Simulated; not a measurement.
# Gd3B7Ag2, r2SCAN: a self-consistent calculation at fixed positions

Program: an electronic-structure code (development build), plane waves with its own PAW datasets. The cell is a slab in vacuum. It was generated, and needn't be a real material.

## Input

Lengths are in Å, energies in eV and positions fractional. Keys for the starting density, mixing and convergence are left out.

```yaml
crystal:
  lattice:
    - [8.443383, 0.0, 0.0]
    - [1.658727, 8.594948, 0.0]
    - [0.0, 0.0, 14.684085]
  atoms:
    - { symbol: Gd, position: [0.996361, 0.940084, 0.015008] }
    - { symbol: Gd, position: [0.400627, 0.857585, 0.09312] }
    - { symbol: Gd, position: [0.520846, 0.517332, 0.122121] }
    - { symbol: B, position: [0.192132, 0.660809, 0.142953] }
    - { symbol: B, position: [0.232874, 0.404023, 0.062274] }
    - { symbol: B, position: [0.171845, 0.137472, 0.150897] }
    - { symbol: B, position: [0.71154, 0.727693, 0.059915] }
    - { symbol: B, position: [0.717674, 0.229647, 0.061001] }
    - { symbol: B, position: [0.686859, 0.969973, 0.145884] }
    - { symbol: B, position: [0.443681, 0.183383, 0.101791] }
    - { symbol: Ag, position: [0.00024, 0.266866, 0.028047] }
    - { symbol: Ag, position: [0.992922, 0.602555, 0.015202] }
kpoints:
  mp_grid: { grid: [2, 2, 1], shift: [0.0, 0.0, 0.0] }
magnetization:
  spin_polarized: false
scf:
  occupations: { method: fermi_dirac, width: 0.0828 }
  lower_state_search: standard
hamiltonian:
  pseudopotentials: { kind: paw }
  xc: r2scan
basis:
  ecutwfc: 500
```

## Result

- Free energy: -44293.9808 eV per cell, -3691.1651 eV per atom (its zero depends on the PAW datasets)
- Energy extrapolated to zero smearing: -44293.8450 eV per cell
- Valence electrons: 113
- k-points at the start of the run: 4
- Spin: not polarised

Electrons near each atom are the smooth valence density's integral over a sphere (radii in Å: Gd 1.40, B 1.15, Ag 1.40). The spheres may overlap, only waves up to 11 Å⁻¹ are summed, and the values aren't ionic charges.

| Atom | Electrons |
|---|---|
| Gd 1 | 15.76 |
| Gd 2 | 15.85 |
| Gd 3 | 15.81 |
| B 4 | 2.12 |
| B 5 | 2.11 |
| B 6 | 2.05 |
| B 7 | 2.20 |
| B 8 | 2.08 |
| B 9 | 2.02 |
| B 10 | 2.05 |
| Ag 11 | 18.02 |
| Ag 12 | 17.98 |

Long-wave Fourier components of the smooth valence density, as its integral over the cell times exp(-iG·r), in electrons:

| h k l | d, Å | Re | Im |
|---|---|---|---|
| 0 0 1 | 14.684 | 97.1 | -40.5 |
| 0 1 0 | 8.595 | -5.23 | 10.2 |
| 1 0 0 | 8.290 | 20.4 | -7.03 |
| 0 1 1 | 7.418 | 1.39 | 11.3 |
| 0 1 -1 | 7.418 | -8.99 | 4.68 |
| 0 0 2 | 7.342 | 60.8 | -59.0 |
| 1 0 1 | 7.219 | 21.0 | 7.58 |
| 1 0 -1 | 7.219 | 31.4 | -17.3 |
| 1 1 0 | 6.627 | 8.05 | -15.0 |
| 1 1 1 | 6.041 | -4.40 | -19.5 |
| 1 1 -1 | 6.041 | 14.0 | -5.01 |
| 0 1 2 | 5.582 | 7.14 | 7.26 |
| 0 1 -2 | 5.582 | -7.64 | -1.87 |
| 1 0 2 | 5.497 | 32.3 | 15.5 |

This state isn't known to be the ground state.
